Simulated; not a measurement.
# CuCrS2, BLYP: a self-consistent calculation at fixed positions

Program: an electronic-structure code (development build), plane waves with its own PAW datasets. The cell matches entry 9012112 of the Crystallography Open Database, at 1.033 times its volume per atom.

## Input

Lengths are in Å, energies in eV and positions fractional. Keys for the starting density, mixing and convergence are left out.

```yaml
crystal:
  lattice:
    - [1.755463, 3.040547, 0.0]
    - [-1.755463, 3.040547, 0.0]
    - [0.0, -2.027032, 6.273454]
  atoms:
    - { symbol: Cu, position: [0.1475, 0.1475, 0.4425] }
    - { symbol: Cr, position: [0.0, 0.0, 0.0] }
    - { symbol: S, position: [0.2661, 0.2661, 0.7983] }
    - { symbol: S, position: [0.7417, 0.7417, 0.2251] }
kpoints:
  mp_grid: { grid: [6, 6, 3], shift: [0.5, 0.5, 0.5] }
magnetization:
  spin_polarized: false
scf:
  occupations: { method: fermi_dirac, width: 0.1016 }
  lower_state_search: "off"
hamiltonian:
  pseudopotentials: { kind: paw }
  xc: blyp
basis:
  ecutwfc: 420
```

## Result

- Free energy: -11833.2927 eV per cell, -2958.3232 eV per atom (its zero depends on the PAW datasets)
- Energy extrapolated to zero smearing: -11833.1893 eV per cell
- Valence electrons: 45
- k-points at the start of the run: 33
- Spin: not polarised

Electrons near each atom are the smooth valence density's integral over a sphere (radii in Å: Cu 1.40, Cr 1.40, S 1.32). The spheres may overlap, only waves up to 11 Å⁻¹ are summed, and the values aren't ionic charges.

| Atom | Electrons |
|---|---|
| Cu 1 | 18.55 |
| Cr 2 | 13.43 |
| S 3 | 5.49 |
| S 4 | 5.50 |

Long-wave Fourier components of the smooth valence density, as its integral over the cell times exp(-iG·r), in electrons:

| h k l | d, Å | Re | Im |
|---|---|---|---|
| 0 0 1 | 6.274 | -1.75 | -6.38 |
| 0 0 2 | 3.137 | 15.7 | 10.6 |
| 1 1 -1 | 3.002 | 17.7 | 11.6 |
| 0 1 0 | 3.002 | 17.7 | -11.6 |
| 1 0 0 | 3.002 | 17.7 | -11.6 |
| 1 1 0 | 2.893 | 0.27 | -13.5 |
| 0 1 -1 | 2.893 | 0.27 | 13.5 |
| 1 0 -1 | 2.893 | 0.27 | 13.5 |
| 0 1 1 | 2.554 | 0.56 | 6.85 |
| 1 0 1 | 2.554 | 0.56 | 6.85 |
| 1 1 -2 | 2.554 | 0.56 | -6.85 |
| 0 1 -2 | 2.365 | 5.63 | -13.0 |
| 1 0 -2 | 2.365 | 5.63 | -13.0 |
| 1 1 1 | 2.365 | 5.63 | 13.0 |

This state isn't known to be the ground state.
